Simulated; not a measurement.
# Zn2Fe2Tl2, LDA: a self-consistent calculation at fixed positions

Program: an electronic-structure code (development build), plane waves with its own PAW datasets. The cell is disordered. It was generated, and needn't be a real material.

## Input

Lengths are in Å, energies in eV and positions fractional. Keys for the starting density, mixing and convergence are left out.

```yaml
crystal:
  lattice:
    - [4.70176, 0.098468, 0.08153]
    - [0.503234, 3.495094, -0.843441]
    - [0.433018, 2.778652, 4.766986]
  atoms:
    - { symbol: Zn, position: [0.376426, 0.475946, 0.462168] }
    - { symbol: Zn, position: [0.516369, 0.067254, 0.203629] }
    - { symbol: Fe, position: [0.863617, 0.586626, 0.45367] }
    - { symbol: Fe, position: [0.117561, 0.93453, 0.668244] }
    - { symbol: Tl, position: [0.619025, 0.698614, 0.882219] }
    - { symbol: Tl, position: [0.024685, 0.132796, 0.074262] }
kpoints:
  mp_grid: { grid: [4, 5, 4], shift: [0.0, 0.0, 0.5] }
magnetization:
  spin_polarized: false
scf:
  occupations: { method: fermi_dirac }
  lower_state_search: "off"
hamiltonian:
  pseudopotentials: { kind: paw }
  xc: lda
basis:
  ecutwfc: 420
```

## Result

- Free energy: -37620.5112 eV per cell, -6270.0852 eV per atom (its zero depends on the PAW datasets)
- Energy extrapolated to zero smearing: -37620.3664 eV per cell
- Valence electrons: 82
- k-points at the start of the run: 40
- Spin: not polarised

Electrons near each atom are the smooth valence density's integral over a sphere (radii in Å: Zn 1.40, Fe 1.40, Tl 1.40). The spheres may overlap, only waves up to 11 Å⁻¹ are summed, and the values aren't ionic charges.

| Atom | Electrons |
|---|---|
| Zn 1 | 11.84 |
| Zn 2 | 12.04 |
| Fe 3 | 15.92 |
| Fe 4 | 15.87 |
| Tl 5 | 11.72 |
| Tl 6 | 11.72 |

Long-wave Fourier components of the smooth valence density, as its integral over the cell times exp(-iG·r), in electrons:

| h k l | d, Å | Re | Im |
|---|---|---|---|
| 0 0 1 | 5.280 | -11.0 | -1.89 |
| 1 0 0 | 4.638 | 4.36 | 0.16 |
| 1 0 1 | 3.596 | -0.73 | 13.0 |
| 0 1 0 | 3.440 | 2.86 | 7.91 |
| 1 0 -1 | 3.383 | -10.9 | -3.96 |
| 0 1 1 | 3.348 | 4.52 | -4.86 |
| 1 1 1 | 2.958 | 8.82 | 4.90 |
| 1 1 0 | 2.954 | -1.35 | -8.10 |
| 0 0 2 | 2.640 | 7.90 | -2.83 |
| 1 -1 0 | 2.605 | 11.1 | -11.3 |
| 0 1 -1 | 2.569 | 26.1 | -9.75 |
| 1 -1 -1 | 2.523 | -4.75 | 3.44 |
| 0 1 2 | 2.457 | -31.0 | -22.3 |
| 1 0 2 | 2.358 | -5.30 | -4.51 |

This state isn't known to be the ground state.
